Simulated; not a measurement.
# Pt2Ge4, PBE: a self-consistent calculation at fixed positions

Program: an electronic-structure code (development build), plane waves with its own PAW datasets. The cell is strained, with displaced atoms. It was generated, and needn't be a real material.

## Input

Lengths are in Å, energies in eV and positions fractional. Keys for the starting density, mixing and convergence are left out.

```yaml
crystal:
  lattice:
    - [6.343579, 0.078239, -0.067805]
    - [0.072962, 5.822506, -0.02916]
    - [-0.031884, -0.014704, 2.858034]
  atoms:
    - { symbol: Pt, position: [0.998262, 0.023285, 0.083657] }
    - { symbol: Pt, position: [0.508145, 0.50616, 0.483229] }
    - { symbol: Ge, position: [0.626884, 0.184081, 0.014175] }
    - { symbol: Ge, position: [0.355158, 0.866514, 0.969583] }
    - { symbol: Ge, position: [0.135764, 0.343956, 0.414787] }
    - { symbol: Ge, position: [0.900267, 0.700111, 0.552401] }
kpoints:
  mp_grid: { grid: [3, 3, 6], shift: [0.0, 0.5, 0.0] }
magnetization:
  spin_polarized: false
scf:
  occupations: { method: fermi_dirac }
  lower_state_search: "off"
hamiltonian:
  pseudopotentials: { kind: paw }
  xc: pbe
basis:
  ecutwfc: 420
```

## Result

- Free energy: -42227.1153 eV per cell, -7037.8525 eV per atom (its zero depends on the PAW datasets)
- Energy extrapolated to zero smearing: -42227.0752 eV per cell
- Valence electrons: 92
- k-points at the start of the run: 28
- Spin: not polarised

Electrons near each atom are the smooth valence density's integral over a sphere (radii in Å: Pt 1.40, Ge 1.40). The spheres may overlap, only waves up to 11 Å⁻¹ are summed, and the values aren't ionic charges.

| Atom | Electrons |
|---|---|
| Pt 1 | 17.39 |
| Pt 2 | 17.13 |
| Ge 3 | 13.16 |
| Ge 4 | 13.01 |
| Ge 5 | 13.16 |
| Ge 6 | 13.06 |

Long-wave Fourier components of the smooth valence density, as its integral over the cell times exp(-iG·r), in electrons:

| h k l | d, Å | Re | Im |
|---|---|---|---|
| 1 0 0 | 6.341 | 1.95 | -2.03 |
| 0 1 0 | 5.821 | 2.37 | -2.31 |
| 1 1 0 | 4.342 | 13.5 | 1.50 |
| 1 -1 0 | 4.236 | 11.9 | -2.64 |
| 2 0 0 | 3.171 | 21.8 | -1.62 |
| 0 2 0 | 2.910 | 2.00 | 1.80 |
| 0 0 1 | 2.857 | 0.29 | -7.15 |
| 2 1 0 | 2.814 | -32.9 | 7.07 |
| 2 -1 0 | 2.756 | 28.9 | 4.65 |
| 1 2 0 | 2.670 | 17.5 | -6.45 |
| 1 0 -1 | 2.627 | -2.77 | 4.81 |
| 1 -2 0 | 2.621 | -24.5 | -2.96 |
| 1 0 1 | 2.584 | -9.04 | -4.94 |
| 0 1 -1 | 2.575 | 42.2 | -3.50 |

This state isn't known to be the ground state.
